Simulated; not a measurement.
# Cs2SO3H6, r2SCAN: a self-consistent calculation at fixed positions

Program: an electronic-structure code (development build), plane waves with its own PAW datasets. The cell is a crystal's, with a point defect. It was generated, and needn't be a real material.

## Input

Lengths are in Å, energies in eV and positions fractional. Keys for the starting density, mixing and convergence are left out.

```yaml
crystal:
  lattice:
    - [-0.000977, 4.429471, 0.001357]
    - [4.431406, -0.000977, -0.001392]
    - [2.217671, 2.211853, -7.815909]
  atoms:
    - { symbol: Cs, position: [0.878673, 0.129197, 0.751748] }
    - { symbol: Cs, position: [0.134694, 0.864024, 0.251029] }
    - { symbol: S, position: [0.70921, 0.443156, 0.093611] }
    - { symbol: O, position: [0.45814, 0.706606, 0.580313] }
    - { symbol: O, position: [0.304908, 0.548734, 0.904659] }
    - { symbol: O, position: [0.548627, 0.297882, 0.406638] }
    - { symbol: H, position: [0.636946, 0.362596, 0.251196] }
    - { symbol: H, position: [0.372242, 0.634876, 0.757721] }
    - { symbol: H, position: [0.498654, 0.484464, 0.000507] }
    - { symbol: H, position: [0.504883, 0.997172, 0.495455] }
    - { symbol: H, position: [0.998135, 0.485027, 0.002013] }
    - { symbol: H, position: [0.497104, 0.510578, 0.499039] }
kpoints:
  mp_grid: { grid: [4, 4, 3], shift: [0.0, 0.0, 0.0] }
magnetization:
  spin_polarized: false
scf:
  occupations: { method: gaussian, width: 0.2755 }
  lower_state_search: "off"
hamiltonian:
  pseudopotentials: { kind: paw }
  xc: r2scan
basis:
  ecutwfc: 500
```

## Result

- Free energy: -14079.6348 eV per cell, -1173.3029 eV per atom (its zero depends on the PAW datasets)
- Energy extrapolated to zero smearing: -14079.6348 eV per cell
- Valence electrons: 48
- k-points at the start of the run: 26
- Spin: not polarised

Electrons near each atom are the smooth valence density's integral over a sphere (radii in Å: Cs 1.40, S 1.32, O 0.95, H 0.66). The spheres may overlap, only waves up to 11 Å⁻¹ are summed, and the values aren't ionic charges.

| Atom | Electrons |
|---|---|
| Cs 1 | 6.69 |
| Cs 2 | 6.71 |
| S 3 | 6.30 |
| O 4 | 5.76 |
| O 5 | 5.82 |
| O 6 | 5.78 |
| H 7 | 1.02 |
| H 8 | 0.77 |
| H 9 | 0.83 |
| H 10 | 0.67 |
| H 11 | 0.86 |
| H 12 | 0.70 |

Long-wave Fourier components of the smooth valence density, as its integral over the cell times exp(-iG·r), in electrons:

| h k l | d, Å | Re | Im |
|---|---|---|---|
| 0 0 1 | 7.816 | -0.65 | -0.12 |
| 0 1 1 | 4.264 | -6.91 | -0.76 |
| 0 1 0 | 4.263 | -7.57 | 0.27 |
| 1 0 0 | 4.262 | -8.53 | -1.06 |
| 1 0 1 | 4.261 | 8.27 | -0.75 |
| 0 0 2 | 3.908 | 0.53 | 2.01 |
| 0 1 2 | 3.377 | -3.60 | -1.03 |
| 1 0 -1 | 3.376 | 5.71 | -1.34 |
| 0 1 -1 | 3.375 | -3.42 | 0.54 |
| 1 0 2 | 3.374 | -5.84 | -1.51 |
| 1 -1 0 | 3.134 | -0.67 | 1.81 |
| 1 1 1 | 3.132 | 0.32 | 1.73 |
| 1 -1 -1 | 2.909 | 15.1 | 0.66 |
| 1 -1 1 | 2.908 | -15.3 | 2.07 |

This state isn't known to be the ground state.
